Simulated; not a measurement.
# SnI4, revPBE with spin-orbit coupling: a self-consistent calculation at fixed positions

Program: an electronic-structure code (development build), plane waves with its own PAW datasets. The cell is strained, with displaced atoms. It was generated, and needn't be a real material.

## Input

Lengths are in Å, energies in eV and positions fractional. Keys for the starting density, mixing and convergence are left out.

```yaml
crystal:
  lattice:
    - [6.048513, 0.002061, 0.022028]
    - [0.002061, 6.033582, -0.003099]
    - [0.022028, -0.003099, 6.052596]
  atoms:
    - { symbol: Sn, position: [0.000216, 0.992252, 0.995716] }
    - { symbol: I, position: [0.262033, 0.267299, 0.23249] }
    - { symbol: I, position: [0.753228, 0.748223, 0.241351] }
    - { symbol: I, position: [0.261308, 0.752352, 0.74251] }
    - { symbol: I, position: [0.769285, 0.24426, 0.750276] }
kpoints:
  mp_grid: { grid: [3, 3, 3], shift: [0.0, 0.5, 0.0] }
magnetization:
  noncollinear: true
  spin_orbit: true
scf:
  occupations: { method: fermi_dirac }
hamiltonian:
  pseudopotentials: { kind: paw_fr }
  xc: revpbe
basis:
  ecutwfc: 420
```

## Result

- Free energy: -36123.5864 eV per cell, -7224.7173 eV per atom (its zero depends on the PAW datasets)
- Energy extrapolated to zero smearing: -36123.5861 eV per cell
- Valence electrons: 82
- k-points at the start of the run: 14
- Spin: spinor wavefunctions, with every site's spin moment under 0.01 μB

Electrons near each atom are the smooth valence density's integral over a sphere (radii in Å: Sn 1.40, I 1.40). The spheres may overlap, only waves up to 11 Å⁻¹ are summed, and the values aren't ionic charges.

| Atom | Electrons |
|---|---|
| Sn 1 | 12.37 |
| I 2 | 15.10 |
| I 3 | 15.15 |
| I 4 | 15.13 |
| I 5 | 15.16 |

Long-wave Fourier components of the smooth valence density, as its integral over the cell times exp(-iG·r), in electrons:

| h k l | d, Å | Re | Im |
|---|---|---|---|
| 0 0 1 | 6.053 | 13.6 | 0.42 |
| 1 0 0 | 6.048 | 11.8 | -0.11 |
| 0 1 0 | 6.034 | 10.8 | 0.62 |
| 1 0 1 | 4.294 | 10.1 | 1.55 |
| 0 1 -1 | 4.275 | 9.72 | -3.28 |
| 1 1 0 | 4.273 | 10.1 | 0.80 |
| 0 1 1 | 4.271 | 9.93 | 1.62 |
| 1 -1 0 | 4.270 | 10.2 | 2.26 |
| 1 0 -1 | 4.263 | 9.79 | -1.68 |
| 1 -1 1 | 3.499 | 9.07 | -45.6 |
| 1 1 1 | 3.498 | 10.9 | 46.2 |
| 1 1 -1 | 3.483 | 2.64 | -44.7 |
| 1 -1 -1 | 3.480 | 13.9 | 44.5 |
| 0 0 2 | 3.026 | -32.2 | -3.79 |

This state isn't known to be the ground state.
